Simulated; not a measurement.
# V2O8Se2, r2SCAN: a self-consistent calculation at fixed positions

Program: an electronic-structure code (development build), plane waves with its own PAW datasets. The cell is a known structure type with other elements put in, at an estimated volume. It was generated, and needn't be a real material.

## Input

Lengths are in Å, energies in eV and positions fractional. Keys for the starting density, mixing and convergence are left out.

```yaml
crystal:
  lattice:
    - [2.66697115, 4.05710719, 0.0]
    - [2.66697115, -4.05710719, 0.0]
    - [0.0, 0.0, -6.55800773]
  atoms:
    - { symbol: V, position: [0.0, 0.0, 0.0] }
    - { symbol: V, position: [0.0, 0.0, 0.5] }
    - { symbol: O, position: [0.25, 0.75, 0.98] }
    - { symbol: O, position: [0.75, 0.25, 0.48] }
    - { symbol: O, position: [0.75, 0.25, 0.02] }
    - { symbol: O, position: [0.25, 0.75, 0.52] }
    - { symbol: Se, position: [0.35, 0.65, 0.75] }
    - { symbol: Se, position: [0.65, 0.35, 0.25] }
    - { symbol: O, position: [0.722, 0.778, 0.75] }
    - { symbol: O, position: [0.278, 0.222, 0.25] }
    - { symbol: O, position: [0.778, 0.722, 0.25] }
    - { symbol: O, position: [0.222, 0.278, 0.75] }
kpoints:
  mp_grid: { grid: [4, 4, 3], shift: [0.5, 0.5, 0.0] }
magnetization:
  spin_polarized: false
scf:
  occupations: { method: cold, width: 0.0801 }
  lower_state_search: "off"
hamiltonian:
  pseudopotentials: { kind: paw }
  xc: r2scan
basis:
  ecutwfc: 500
```

## Result

- Free energy: -21329.4797 eV per cell, -1777.4566 eV per atom (its zero depends on the PAW datasets)
- Energy extrapolated to zero smearing: -21329.4762 eV per cell
- Valence electrons: 106
- k-points at the start of the run: 12
- Spin: not polarised

Electrons near each atom are the smooth valence density's integral over a sphere (radii in Å: V 1.40, O 0.95, Se 1.40). The spheres may overlap, only waves up to 11 Å⁻¹ are summed, and the values aren't ionic charges.

| Atom | Electrons |
|---|---|
| V 1 | 12.28 |
| V 2 | 12.28 |
| O 3 | 5.75 |
| O 4 | 5.75 |
| O 5 | 5.75 |
| O 6 | 5.75 |
| Se 7 | 17.70 |
| Se 8 | 17.70 |
| O 9 | 5.87 |
| O 10 | 5.87 |
| O 11 | 5.87 |
| O 12 | 5.87 |

Long-wave Fourier components of the smooth valence density, as its integral over the cell times exp(-iG·r), in electrons:

| h k l | d, Å | Re | Im |
|---|---|---|---|
| 0 1 0 | 4.457 | 5.44 | 0.00 |
| 1 0 0 | 4.457 | 5.44 | 0.00 |
| 1 -1 0 | 4.057 | 10.5 | 0.00 |
| 0 1 1 | 3.686 | -21.4 | 0.00 |
| 0 1 -1 | 3.686 | 21.4 | 0.00 |
| 1 0 1 | 3.686 | 21.4 | 0.00 |
| 1 0 -1 | 3.686 | -21.4 | 0.00 |
| 1 -1 1 | 3.450 | -28.2 | 0.00 |
| 1 -1 -1 | 3.450 | 28.2 | 0.00 |
| 0 0 2 | 3.279 | -5.31 | 0.00 |
| 1 1 0 | 2.667 | 34.6 | 0.00 |
| 0 1 2 | 2.641 | 26.5 | 0.00 |
| 0 1 -2 | 2.641 | 26.5 | 0.00 |
| 1 0 2 | 2.641 | 26.5 | 0.00 |

This state isn't known to be the ground state.
